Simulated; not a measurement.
# MgAu, revPBE: a self-consistent calculation at fixed positions

Program: an electronic-structure code (development build), plane waves with its own PAW datasets. The cell is a known structure type with other elements put in, then strained and with its atoms displaced. It was generated, and needn't be a real material.

## Input

Lengths are in Å, energies in eV and positions fractional. Keys for the starting density, mixing and convergence are left out.

```yaml
crystal:
  lattice:
    - [-0.007681, 2.316836, 2.30929]
    - [2.300749, -0.002048, 2.303657]
    - [2.306717, 2.317171, -0.008016]
  atoms:
    - { symbol: Mg, position: [0.017215, 0.997934, 0.990846] }
    - { symbol: Au, position: [0.529231, 0.509403, 0.501716] }
kpoints:
  mp_grid: { grid: [7, 7, 7], shift: [0.5, 0.5, 0.5] }
magnetization:
  spin_polarized: false
scf:
  occupations: { method: fermi_dirac }
  lower_state_search: "off"
hamiltonian:
  pseudopotentials: { kind: paw }
  xc: revpbe
basis:
  ecutwfc: 420
```

## Result

- Free energy: -15082.1201 eV per cell, -7541.0601 eV per atom (its zero depends on the PAW datasets)
- Energy extrapolated to zero smearing: -15082.1143 eV per cell
- Valence electrons: 29
- k-points at the start of the run: 172
- Spin: not polarised

Electrons near each atom are the smooth valence density's integral over a sphere (radii in Å: Mg 1.40, Au 1.40). The spheres may overlap, only waves up to 11 Å⁻¹ are summed, and the values aren't ionic charges.

| Atom | Electrons |
|---|---|
| Mg 1 | 10.71 |
| Au 2 | 18.50 |

Long-wave Fourier components of the smooth valence density, as its integral over the cell times exp(-iG·r), in electrons:

| h k l | d, Å | Re | Im |
|---|---|---|---|
| 0 0 1 | 2.675 | -3.75 | 0.51 |
| 1 0 0 | 2.675 | -3.60 | 1.19 |
| 0 1 0 | 2.666 | -3.69 | 0.71 |
| 1 1 1 | 2.663 | -3.37 | 2.38 |
| 1 0 1 | 2.318 | 14.9 | -2.02 |
| 1 1 0 | 2.311 | 14.7 | -2.70 |
| 0 1 1 | 2.308 | 14.9 | -0.17 |
| 1 0 -1 | 1.638 | 9.50 | -1.62 |
| 0 1 -1 | 1.637 | 9.62 | -0.45 |
| 1 -1 0 | 1.636 | 9.55 | -1.18 |
| 2 1 1 | 1.636 | 9.12 | -2.70 |
| 1 1 2 | 1.635 | 9.45 | -1.13 |
| 1 2 1 | 1.628 | 9.32 | -1.55 |
| 1 0 2 | 1.398 | 1.26 | 0.64 |

This state isn't known to be the ground state.
